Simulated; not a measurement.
# K2Al2Si2O8, r2SCAN: a self-consistent calculation at fixed positions

Program: an electronic-structure code (development build), plane waves with its own PAW datasets. The cell is disordered. It was generated, and needn't be a real material.

## Input

Lengths are in Å, energies in eV and positions fractional. Keys for the starting density, mixing and convergence are left out.

```yaml
crystal:
  lattice:
    - [6.29827, -0.255433, 0.446696]
    - [-0.078652, 5.84184, -0.778504]
    - [-0.358479, 0.894124, 5.541906]
  atoms:
    - { symbol: K, position: [0.137769, 0.371112, 0.920835] }
    - { symbol: K, position: [0.320209, 0.023103, 0.434702] }
    - { symbol: Al, position: [0.633927, 0.78674, 0.091091] }
    - { symbol: Al, position: [0.781711, 0.139696, 0.612174] }
    - { symbol: Si, position: [0.234807, 0.521877, 0.416493] }
    - { symbol: Si, position: [0.611806, 0.455608, 0.384473] }
    - { symbol: O, position: [0.710398, 0.50546, 0.748238] }
    - { symbol: O, position: [0.99489, 0.797386, 0.04792] }
    - { symbol: O, position: [0.323512, 0.816673, 0.899651] }
    - { symbol: O, position: [0.472792, 0.093607, 0.972296] }
    - { symbol: O, position: [0.90556, 0.834764, 0.448699] }
    - { symbol: O, position: [0.918886, 0.093892, 0.253555] }
    - { symbol: O, position: [0.924377, 0.573596, 0.278465] }
    - { symbol: O, position: [0.83804, 0.79746, 0.768382] }
kpoints:
  mp_grid: { grid: [3, 3, 3], shift: [0.5, 0.0, 0.5] }
magnetization:
  spin_polarized: false
scf:
  occupations: { method: fermi_dirac, width: 0.0101 }
  lower_state_search: "off"
hamiltonian:
  pseudopotentials: { kind: paw }
  xc: r2scan
basis:
  ecutwfc: 500
```

## Result

- Free energy: -9967.2726 eV per cell, -711.9480 eV per atom (its zero depends on the PAW datasets)
- Energy extrapolated to zero smearing: -9967.2701 eV per cell
- Valence electrons: 80
- k-points at the start of the run: 14
- Spin: not polarised

Electrons near each atom are the smooth valence density's integral over a sphere (radii in Å: K 1.40, Al 1.40, Si 1.40, O 0.95). The spheres may overlap, only waves up to 11 Å⁻¹ are summed, and the values aren't ionic charges.

| Atom | Electrons |
|---|---|
| K 1 | 7.90 |
| K 2 | 7.94 |
| Al 3 | 1.79 |
| Al 4 | 1.81 |
| Si 5 | 2.95 |
| Si 6 | 3.22 |
| O 7 | 5.44 |
| O 8 | 5.34 |
| O 9 | 5.36 |
| O 10 | 5.39 |
| O 11 | 5.39 |
| O 12 | 5.41 |
| O 13 | 5.48 |
| O 14 | 5.41 |

Long-wave Fourier components of the smooth valence density, as the integral over the cell of the density times exp(-iG·r), in electrons:

| h k l | d, Å | Re | Im |
|---|---|---|---|
| 1 0 0 | 6.307 | 12.3 | 2.42 |
| 0 1 0 | 5.880 | 5.41 | 10.4 |
| 0 0 1 | 5.623 | 5.07 | -1.49 |
| 1 -1 0 | 4.442 | 2.43 | -14.1 |
| 1 0 1 | 4.200 | -1.20 | -13.7 |
| 1 0 -1 | 4.194 | 0.83 | 2.62 |
| 1 1 0 | 4.172 | -10.4 | 2.54 |
| 0 1 1 | 4.122 | -3.57 | -4.71 |
| 0 1 -1 | 4.008 | 1.57 | 5.07 |
| 1 -1 -1 | 3.521 | -6.46 | 3.63 |
| 1 -1 1 | 3.452 | -6.58 | 5.85 |
| 1 1 1 | 3.385 | -0.89 | -0.42 |
| 1 1 -1 | 3.317 | -7.00 | 5.56 |
| 2 0 0 | 3.153 | 1.23 | 16.2 |

This state isn't known to be the ground state.
